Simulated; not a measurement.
# B2C4N2, PBE: a self-consistent calculation at fixed positions

Program: an electronic-structure code (development build), plane waves with its own PAW datasets. The cell is a known structure type with other elements put in, at an estimated volume, with no exact symmetry. It was generated, and needn't be a real material.

## Input

Lengths are in Å, energies in eV and positions fractional. Keys for the starting density, mixing and convergence are left out.

```yaml
crystal:
  lattice:
    - [2.53576923, -0.00035697, -0.00141206]
    - [-0.00070702, 5.02403573, -0.00541586]
    - [-0.00200338, -0.00388118, 3.6055127]
  atoms:
    - { symbol: B, position: [0.489622, 0.001417, 0.102748] }
    - { symbol: B, position: [0.470031, 0.503306, 0.136159] }
    - { symbol: C, position: [0.98614, 0.994869, 0.862277] }
    - { symbol: C, position: [0.991119, 0.485468, 0.866357] }
    - { symbol: C, position: [0.004234, 0.246923, 0.636108] }
    - { symbol: C, position: [0.987389, 0.752441, 0.623813] }
    - { symbol: "N", position: [0.492888, 0.244667, 0.362725] }
    - { symbol: "N", position: [0.505971, 0.760609, 0.378911] }
kpoints:
  mp_grid: { grid: [7, 4, 5], shift: [0.0, 0.0, 0.5] }
magnetization:
  spin_polarized: false
scf:
  occupations: { method: gaussian, width: 0.1925 }
  lower_state_search: "off"
hamiltonian:
  pseudopotentials: { kind: paw }
  xc: pbe
basis:
  ecutwfc: 420
```

## Result

- Free energy: -2083.7760 eV per cell, -260.4720 eV per atom (its zero depends on the PAW datasets)
- Energy extrapolated to zero smearing: -2083.7760 eV per cell
- Valence electrons: 32
- k-points at the start of the run: 71
- Spin: not polarised

Electrons near each atom are the smooth valence density's integral over a sphere (radii in Å: B 1.15, C 1.06, N 1.02). The spheres may overlap, only waves up to 11 Å⁻¹ are summed, and the values aren't ionic charges.

| Atom | Electrons |
|---|---|
| B 1 | 4.50 |
| B 2 | 4.32 |
| C 3 | 4.90 |
| C 4 | 4.71 |
| C 5 | 4.58 |
| C 6 | 4.59 |
| N 7 | 5.40 |
| N 8 | 5.46 |

Long-wave Fourier components of the smooth valence density, as the integral over the cell of the density times exp(-iG·r), in electrons:

| h k l | d, Å | Re | Im |
|---|---|---|---|
| 0 1 0 | 5.024 | 0.56 | -0.19 |
| 0 0 1 | 3.606 | -2.32 | 0.31 |
| 0 1 -1 | 2.932 | -0.11 | -0.51 |
| 0 1 1 | 2.926 | -0.14 | -0.36 |
| 1 0 0 | 2.536 | -0.22 | 0.10 |
| 0 2 0 | 2.512 | -2.97 | 0.61 |
| 1 -1 0 | 2.264 | 0.17 | 0.26 |
| 1 1 0 | 2.264 | -0.54 | 0.05 |
| 1 0 -1 | 2.075 | 2.60 | -8.30 |
| 1 0 1 | 2.073 | 1.94 | 8.24 |
| 0 2 -1 | 2.063 | 7.89 | -2.48 |
| 0 2 1 | 2.059 | 7.50 | 2.71 |
| 1 1 -1 | 1.919 | -0.03 | -0.08 |
| 1 -1 -1 | 1.917 | 0.06 | -0.09 |

This state isn't known to be the ground state.
